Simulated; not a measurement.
# B2Re6, r2SCAN: a self-consistent calculation at fixed positions

Program: an electronic-structure code (development build), plane waves with its own PAW datasets. The cell is disordered. It was generated, and needn't be a real material.

## Input

Lengths are in Å, energies in eV and positions fractional. Keys for the starting density, mixing and convergence are left out.

```yaml
crystal:
  lattice:
    - [5.817816, 0.567587, 0.050069]
    - [0.1077, 4.828539, -0.663333]
    - [0.095825, -0.502509, 3.985159]
  atoms:
    - { symbol: B, position: [0.389122, 0.839097, 0.89401] }
    - { symbol: B, position: [0.624305, 0.753323, 0.425026] }
    - { symbol: Re, position: [0.938583, 0.384151, 0.294331] }
    - { symbol: Re, position: [0.745117, 0.64873, 0.888136] }
    - { symbol: Re, position: [0.189132, 0.480069, 0.815293] }
    - { symbol: Re, position: [0.460553, 0.361727, 0.268812] }
    - { symbol: Re, position: [0.855026, 0.078018, 0.697559] }
    - { symbol: Re, position: [0.27154, 0.960204, 0.435398] }
kpoints:
  mp_grid: { grid: [3, 4, 5], shift: [0.0, 0.0, 0.0] }
magnetization:
  spin_polarized: false
scf:
  occupations: { method: methfessel_paxton, width: 0.2057 }
  lower_state_search: "off"
hamiltonian:
  pseudopotentials: { kind: paw }
  xc: r2scan
basis:
  ecutwfc: 500
```

## Result

- Free energy: -65592.4455 eV per cell, -8199.0557 eV per atom (its zero depends on the PAW datasets)
- Energy extrapolated to zero smearing: -65592.4452 eV per cell
- Valence electrons: 96
- k-points at the start of the run: 31
- Spin: not polarised

Electrons near each atom are the smooth valence density's integral over a sphere (radii in Å: B 1.15, Re 1.40). The spheres may overlap, only waves up to 11 Å⁻¹ are summed, and the values aren't ionic charges.

| Atom | Electrons |
|---|---|
| B 1 | 3.12 |
| B 2 | 3.35 |
| Re 3 | 14.19 |
| Re 4 | 14.30 |
| Re 5 | 14.15 |
| Re 6 | 13.82 |
| Re 7 | 13.93 |
| Re 8 | 14.09 |

Long-wave Fourier components of the smooth valence density, as its integral over the cell times exp(-iG·r), in electrons:

| h k l | d, Å | Re | Im |
|---|---|---|---|
| 1 0 0 | 5.798 | 6.23 | 0.15 |
| 0 1 0 | 4.672 | -11.8 | -7.22 |
| 1 1 0 | 3.886 | -3.67 | -6.67 |
| 0 0 1 | 3.876 | -5.08 | 2.00 |
| 0 1 -1 | 3.463 | -3.82 | 1.44 |
| 1 -1 0 | 3.432 | 1.81 | 3.69 |
| 1 0 1 | 3.303 | -6.94 | 16.1 |
| 1 0 -1 | 3.147 | 5.31 | -1.92 |
| 1 1 -1 | 3.036 | 0.90 | 7.12 |
| 1 -1 1 | 2.913 | -10.3 | 7.61 |
| 2 0 0 | 2.899 | -10.5 | 13.2 |
| 0 1 1 | 2.660 | -21.2 | 9.26 |
| 2 1 0 | 2.616 | 2.07 | -6.05 |
| 1 1 1 | 2.523 | -14.0 | 4.50 |

This state isn't known to be the ground state.
